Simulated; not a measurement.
# Mn2Sb4O12, PBE: a self-consistent calculation at fixed positions

Program: an electronic-structure code (development build), plane waves with its own PAW datasets. The cell is strained, with displaced atoms. It was generated, and needn't be a real material.

## Input

Lengths are in Å, energies in eV and positions fractional. Keys for the starting density, mixing and convergence are left out.

```yaml
crystal:
  lattice:
    - [5.008475, -0.045725, 0.095859]
    - [-2.457984, 4.605176, 4.80821]
    - [2.629681, -4.647519, 4.945016]
  atoms:
    - { symbol: Mn, position: [0.992969, 0.998608, 0.005049], spin: 4.5 }
    - { symbol: Mn, position: [0.986245, 0.495568, 0.501744], spin: -4.5 }
    - { symbol: Sb, position: [0.321728, 0.078332, 0.413059] }
    - { symbol: Sb, position: [0.332464, 0.582048, 0.913382] }
    - { symbol: Sb, position: [0.670743, 0.425241, 0.082737] }
    - { symbol: Sb, position: [0.669259, 0.913307, 0.581822] }
    - { symbol: O, position: [0.35913, 0.133606, 0.134706] }
    - { symbol: O, position: [0.353211, 0.638763, 0.633422] }
    - { symbol: O, position: [0.000514, 0.811543, 0.453607] }
    - { symbol: O, position: [0.003128, 0.319748, 0.946863] }
    - { symbol: O, position: [0.647859, 0.958441, 0.310282] }
    - { symbol: O, position: [0.645227, 0.460863, 0.812067] }
    - { symbol: O, position: [0.990069, 0.685197, 0.041398] }
    - { symbol: O, position: [0.002901, 0.184804, 0.540454] }
    - { symbol: O, position: [0.637816, 0.365512, 0.365348] }
    - { symbol: O, position: [0.63657, 0.864441, 0.868208] }
    - { symbol: O, position: [0.35677, 0.540574, 0.185491] }
    - { symbol: O, position: [0.359531, 0.049247, 0.686009] }
kpoints:
  mp_grid: { grid: [4, 3, 3], shift: [0.5, 0.5, 0.0] }
magnetization:
  spin_polarized: true
scf:
  occupations: { method: fermi_dirac, width: 0.0214 }
hamiltonian:
  pseudopotentials: { kind: paw }
  xc: pbe
basis:
  ecutwfc: 420
```

## Result

- Free energy: -40538.1844 eV per cell, -2252.1214 eV per atom (its zero depends on the PAW datasets)
- Energy extrapolated to zero smearing: -40538.1844 eV per cell
- Valence electrons: 162
- k-points at the start of the run: 18
- Spin: collinear
- Total spin moment of the cell: about 0.0 μB

Electrons near each atom are the smooth valence density's integral over a sphere (radii in Å: Mn 1.40, Sb 1.40, O 0.95). The spheres may overlap, only waves up to 11 Å⁻¹ are summed, and the values aren't ionic charges. The spin moments are the program's own, from other spheres that don't overlap.

| Atom | Electrons | Spin moment, μB |
|---|---|---|
| Mn 1 | 13.78 | 4.22 |
| Mn 2 | 13.79 | -4.24 |
| Sb 3 | 14.00 | 0.00 |
| Sb 4 | 13.96 | 0.00 |
| Sb 5 | 14.04 | 0.00 |
| Sb 6 | 13.91 | 0.00 |
| O 7 | 5.70 | 0.01 |
| O 8 | 5.71 | -0.01 |
| O 9 | 5.79 | -0.02 |
| O 10 | 5.77 | 0.02 |
| O 11 | 5.74 | 0.02 |
| O 12 | 5.77 | -0.02 |
| O 13 | 5.79 | 0.02 |
| O 14 | 5.79 | -0.02 |
| O 15 | 5.70 | -0.02 |
| O 16 | 5.70 | 0.01 |
| O 17 | 5.77 | -0.02 |
| O 18 | 5.71 | 0.02 |

Long-wave Fourier components of the smooth valence density, as its integral over the cell times exp(-iG·r), in electrons:

| h k l | d, Å | Re | Im |
|---|---|---|---|
| 0 0 1 | 6.721 | 0.00 | -0.28 |
| 0 1 0 | 6.665 | -0.56 | 0.88 |
| 0 1 1 | 4.874 | -29.2 | -0.82 |
| 0 1 -1 | 4.603 | -3.67 | 2.00 |
| 1 0 1 | 4.521 | -0.52 | -0.14 |
| 1 -1 1 | 4.430 | -3.84 | -0.43 |
| 1 -1 0 | 4.388 | 1.42 | -0.61 |
| 1 0 0 | 4.365 | -2.02 | 1.43 |
| 0 0 2 | 3.360 | 40.6 | 0.22 |
| 1 0 2 | 3.339 | 42.3 | 2.02 |
| 0 2 0 | 3.333 | 42.4 | 0.42 |
| 1 1 1 | 3.298 | 38.7 | 1.17 |
| 1 -1 2 | 3.257 | 0.18 | -0.95 |
| 1 -2 0 | 3.220 | 39.9 | 0.99 |

This state isn't known to be the ground state.
